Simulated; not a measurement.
# Si2Ca2Tl2, PBE: a self-consistent calculation at fixed positions

Program: an electronic-structure code (development build), plane waves with its own PAW datasets. The cell is a known structure type with other elements put in, at an estimated volume. It was generated, and needn't be a real material.

## Input

Lengths are in Å, energies in eV and positions fractional. Keys for the starting density, mixing and convergence are left out.

```yaml
crystal:
  lattice:
    - [4.47797, 0.0, 0.0]
    - [0.0, 4.47797, 0.0]
    - [0.0, 0.0, 7.671927]
  atoms:
    - { symbol: Si, position: [0.0, 0.5, 0.706] }
    - { symbol: Si, position: [0.5, 0.0, 0.294] }
    - { symbol: Ca, position: [0.0, 0.5, 0.169] }
    - { symbol: Ca, position: [0.5, 0.0, 0.831] }
    - { symbol: Tl, position: [0.0, 0.0, 0.0] }
    - { symbol: Tl, position: [0.5, 0.5, 0.0] }
kpoints:
  mp_grid: { grid: [4, 4, 3], shift: [0.5, 0.5, 0.0] }
magnetization:
  spin_polarized: false
scf:
  occupations: { method: fermi_dirac, width: 0.0409 }
  lower_state_search: "off"
hamiltonian:
  pseudopotentials: { kind: paw }
  xc: pbe
basis:
  ecutwfc: 420
```

## Result

- Free energy: -27786.7866 eV per cell, -4631.1311 eV per atom (its zero depends on the PAW datasets)
- Energy extrapolated to zero smearing: -27786.7757 eV per cell
- Valence electrons: 54
- k-points at the start of the run: 6
- Spin: not polarised

Electrons near each atom are the smooth valence density's integral over a sphere (radii in Å: Si 1.40, Ca 1.40, Tl 1.40). The spheres may overlap, only waves up to 11 Å⁻¹ are summed, and the values aren't ionic charges.

| Atom | Electrons |
|---|---|
| Si 1 | 2.83 |
| Si 2 | 2.83 |
| Ca 3 | 8.95 |
| Ca 4 | 8.95 |
| Tl 5 | 11.72 |
| Tl 6 | 11.72 |

Long-wave Fourier components of the smooth valence density, as its integral over the cell times exp(-iG·r), in electrons:

| h k l | d, Å | Re | Im |
|---|---|---|---|
| 0 0 1 | 7.672 | 30.1 | 0.00 |
| 0 1 1 | 3.867 | 0.00 | 8.23 |
| 0 1 -1 | 3.867 | 0.00 | -8.23 |
| 1 0 1 | 3.867 | 0.00 | -8.23 |
| 1 0 -1 | 3.867 | 0.00 | 8.23 |
| 0 0 2 | 3.836 | 7.12 | 0.00 |
| 1 1 0 | 3.166 | 0.69 | 0.00 |
| 1 -1 0 | 3.166 | 0.69 | 0.00 |
| 1 1 1 | 2.927 | 8.37 | 0.00 |
| 1 1 -1 | 2.927 | 8.37 | 0.00 |
| 1 -1 1 | 2.927 | 8.37 | 0.00 |
| 1 -1 -1 | 2.927 | 8.37 | 0.00 |
| 0 1 2 | 2.913 | 0.00 | 10.4 |
| 0 1 -2 | 2.913 | 0.00 | -10.4 |

This state isn't known to be the ground state.
